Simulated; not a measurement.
# Se2SmK, r2SCAN: a self-consistent calculation at fixed positions

Program: an electronic-structure code (development build), plane waves with its own PAW datasets. The cell is a known structure type with other elements put in, then strained and with its atoms displaced. It was generated, and needn't be a real material.

## Input

Lengths are in Å, energies in eV and positions fractional. Keys for the starting density, mixing and convergence are left out.

```yaml
crystal:
  lattice:
    - [4.523096, 0.078588, -0.020433]
    - [-2.193489, 3.84974, -0.018185]
    - [-2.273881, 1.200844, 7.710043]
  atoms:
    - { symbol: Se, position: [0.250676, 0.766603, 0.714569] }
    - { symbol: Se, position: [0.757911, 0.201897, 0.296802] }
    - { symbol: Sm, position: [0.506861, 0.509501, 0.501611] }
    - { symbol: K, position: [0.014425, 0.999156, 0.9978] }
kpoints:
  mp_grid: { grid: [5, 5, 3], shift: [0.0, 0.0, 0.0] }
magnetization:
  spin_polarized: false
scf:
  occupations: { method: cold, width: 0.0638 }
  lower_state_search: standard
hamiltonian:
  pseudopotentials: { kind: paw }
  xc: r2scan
basis:
  ecutwfc: 500
```

## Result

- Free energy: -20759.2160 eV per cell, -5189.8040 eV per atom (its zero depends on the PAW datasets)
- Energy extrapolated to zero smearing: -20759.2236 eV per cell
- Valence electrons: 57
- k-points at the start of the run: 38
- Spin: not polarised

Electrons near each atom are the smooth valence density's integral over a sphere (radii in Å: Se 1.40, Sm 1.40, K 1.40). The spheres may overlap, only waves up to 11 Å⁻¹ are summed, and the values aren't ionic charges.

| Atom | Electrons |
|---|---|
| Se 1 | 15.02 |
| Se 2 | 15.04 |
| Sm 3 | 13.52 |
| K 4 | 7.81 |

Long-wave Fourier components of the smooth valence density, as the integral over the cell of the density times exp(-iG·r), in electrons:

| h k l | d, Å | Re | Im |
|---|---|---|---|
| 0 0 1 | 7.708 | -13.9 | 0.54 |
| 1 0 0 | 3.902 | -3.91 | -0.11 |
| 0 0 2 | 3.854 | -5.27 | 1.52 |
| 0 1 0 | 3.842 | 0.70 | 1.17 |
| 1 -1 -1 | 3.798 | -3.58 | -1.02 |
| 1 0 -1 | 3.771 | -7.94 | -1.19 |
| 0 1 1 | 3.668 | -8.51 | -2.17 |
| 1 -1 0 | 3.653 | -7.77 | 2.63 |
| 1 0 1 | 3.249 | 36.7 | -2.30 |
| 0 1 -1 | 3.247 | 35.0 | 2.27 |
| 1 -1 -2 | 3.205 | 36.3 | -1.51 |
| 1 0 -2 | 3.034 | 6.77 | 0.07 |
| 1 -1 1 | 2.959 | 6.40 | -2.10 |
| 0 1 2 | 2.955 | 3.17 | 1.04 |

This state isn't known to be the ground state. Spin polarisation was switched off, and a magnetic state may lie much lower.
